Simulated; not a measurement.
# Rb2GeCl6, a composed functional: a self-consistent calculation at fixed positions

Program: an electronic-structure code (development build), plane waves with its own PAW datasets. The cell is a known structure type with other elements put in, at an estimated volume. It was generated, and needn't be a real material.

## Input

Lengths are in Å, energies in eV and positions fractional. Keys for the starting density, mixing and convergence are left out.

```yaml
crystal:
  lattice:
    - [0.0, 5.108448, 5.108448]
    - [5.108448, 0.0, 5.108448]
    - [5.108448, 5.108448, 0.0]
  atoms:
    - { symbol: Rb, position: [0.25, 0.25, 0.25] }
    - { symbol: Rb, position: [0.75, 0.75, 0.75] }
    - { symbol: Ge, position: [0.0, 0.0, 0.0] }
    - { symbol: Cl, position: [0.77, 0.23, 0.23] }
    - { symbol: Cl, position: [0.23, 0.77, 0.23] }
    - { symbol: Cl, position: [0.23, 0.77, 0.77] }
    - { symbol: Cl, position: [0.77, 0.23, 0.77] }
    - { symbol: Cl, position: [0.23, 0.23, 0.77] }
    - { symbol: Cl, position: [0.77, 0.77, 0.23] }
kpoints:
  mp_grid: { grid: [3, 3, 3], shift: [0.0, 0.0, 0.0] }
magnetization:
  spin_polarized: false
scf:
  occupations: { method: fermi_dirac }
  lower_state_search: "off"
hamiltonian:
  pseudopotentials: { kind: paw }
  xc: { exchange: { slater: 0.72, pbe: 0.28 }, correlation: pbe }
basis:
  ecutwfc: 420
```

## Result

- Free energy: -16804.6577 eV per cell, -1867.1842 eV per atom (its zero depends on the PAW datasets)
- Energy extrapolated to zero smearing: -16804.6577 eV per cell
- Valence electrons: 74
- k-points at the start of the run: 4
- Spin: not polarised

Electrons near each atom are the smooth valence density's integral over a sphere (radii in Å: Rb 1.40, Ge 1.40, Cl 1.28). The spheres may overlap, only waves up to 11 Å⁻¹ are summed, and the values aren't ionic charges.

| Atom | Electrons |
|---|---|
| Rb 1 | 7.42 |
| Rb 2 | 7.42 |
| Ge 3 | 13.04 |
| Cl 4 | 6.15 |
| Cl 5 | 6.15 |
| Cl 6 | 6.15 |
| Cl 7 | 6.15 |
| Cl 8 | 6.15 |
| Cl 9 | 6.15 |

Long-wave Fourier components of the smooth valence density, as its integral over the cell times exp(-iG·r), in electrons:

| h k l | d, Å | Re | Im |
|---|---|---|---|
| 0 0 1 | 5.899 | 16.7 | 0.00 |
| 0 1 0 | 5.899 | 16.7 | 0.00 |
| 1 0 0 | 5.899 | 16.7 | 0.00 |
| 1 1 1 | 5.899 | 16.7 | 0.00 |
| 0 1 1 | 5.108 | 10.1 | 0.00 |
| 1 0 1 | 5.108 | 10.1 | 0.00 |
| 1 1 0 | 5.108 | 10.1 | 0.00 |
| 0 1 -1 | 3.612 | 12.3 | 0.00 |
| 1 0 -1 | 3.612 | 12.3 | 0.00 |
| 1 1 2 | 3.612 | 12.3 | 0.00 |
| 1 2 1 | 3.612 | 12.3 | 0.00 |
| 1 -1 0 | 3.612 | 12.3 | 0.00 |
| 2 1 1 | 3.612 | 12.3 | 0.00 |
| 0 1 2 | 3.080 | 8.72 | 0.00 |

This state isn't known to be the ground state.
